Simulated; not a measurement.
# SnMnF6, a composed functional: a self-consistent calculation at fixed positions

Program: an electronic-structure code (development build), plane waves with its own PAW datasets. The cell is strained, with displaced atoms. It was generated, and needn't be a real material.

## Input

Lengths are in Å, energies in eV and positions fractional. Keys for the starting density, mixing and convergence are left out.

```yaml
crystal:
  lattice:
    - [2.680362, 4.660379, -0.03887]
    - [-2.78277, 4.719504, -0.033174]
    - [0.029174, -3.162856, 4.619081]
  atoms:
    - { symbol: Sn, position: [0.997534, 0.981898, 0.982929] }
    - { symbol: Mn, position: [0.511873, 0.456439, 0.497348] }
    - { symbol: F, position: [0.424621, 0.81817, 0.256749] }
    - { symbol: F, position: [0.02838, 0.406749, 0.232413] }
    - { symbol: F, position: [0.799249, 0.998257, 0.219495] }
    - { symbol: F, position: [0.60526, 0.181933, 0.778987] }
    - { symbol: F, position: [0.026941, 0.549897, 0.764091] }
    - { symbol: F, position: [0.194488, 0.991849, 0.781835] }
kpoints:
  mp_grid: { grid: [4, 4, 4], shift: [0.5, 0.0, 0.0] }
magnetization:
  spin_polarized: false
scf:
  occupations: { method: fermi_dirac, width: 0.0659 }
  lower_state_search: "off"
hamiltonian:
  pseudopotentials: { kind: paw }
  xc: { exchange: r2scan, correlation: pbesol }
basis:
  ecutwfc: 500
```

## Result

- Free energy: -14820.8579 eV per cell, -1852.6072 eV per atom (its zero depends on the PAW datasets)
- Energy extrapolated to zero smearing: -14820.8105 eV per cell
- Valence electrons: 71
- k-points at the start of the run: 32
- Spin: not polarised

Electrons near each atom are the smooth valence density's integral over a sphere (radii in Å: Sn 1.40, Mn 1.40, F 0.96). The spheres may overlap, only waves up to 11 Å⁻¹ are summed, and the values aren't ionic charges.

| Atom | Electrons |
|---|---|
| Sn 1 | 12.78 |
| Mn 2 | 13.31 |
| F 3 | 6.71 |
| F 4 | 6.71 |
| F 5 | 6.72 |
| F 6 | 6.78 |
| F 7 | 6.72 |
| F 8 | 6.76 |

Long-wave Fourier components of the smooth valence density, as its integral over the cell times exp(-iG·r), in electrons:

| h k l | d, Å | Re | Im |
|---|---|---|---|
| 0 0 1 | 4.595 | 2.76 | 0.73 |
| 0 1 0 | 4.495 | 5.20 | -3.27 |
| 1 1 -1 | 4.460 | 4.48 | -2.56 |
| 1 0 0 | 4.415 | 4.14 | -0.12 |
| 0 1 -1 | 3.930 | 16.7 | 2.42 |
| 1 0 -1 | 3.887 | 17.3 | -2.34 |
| 1 1 0 | 3.849 | 15.3 | 3.92 |
| 1 1 -2 | 2.798 | 20.4 | -0.06 |
| 0 1 1 | 2.785 | 23.0 | 2.63 |
| 1 0 1 | 2.761 | 22.4 | 1.67 |
| 1 2 -1 | 2.739 | 3.48 | 3.97 |
| 1 -1 0 | 2.731 | 1.99 | -0.43 |
| 2 1 -1 | 2.688 | 4.01 | 0.58 |
| 0 1 -2 | 2.392 | -6.70 | -3.23 |

This state isn't known to be the ground state.
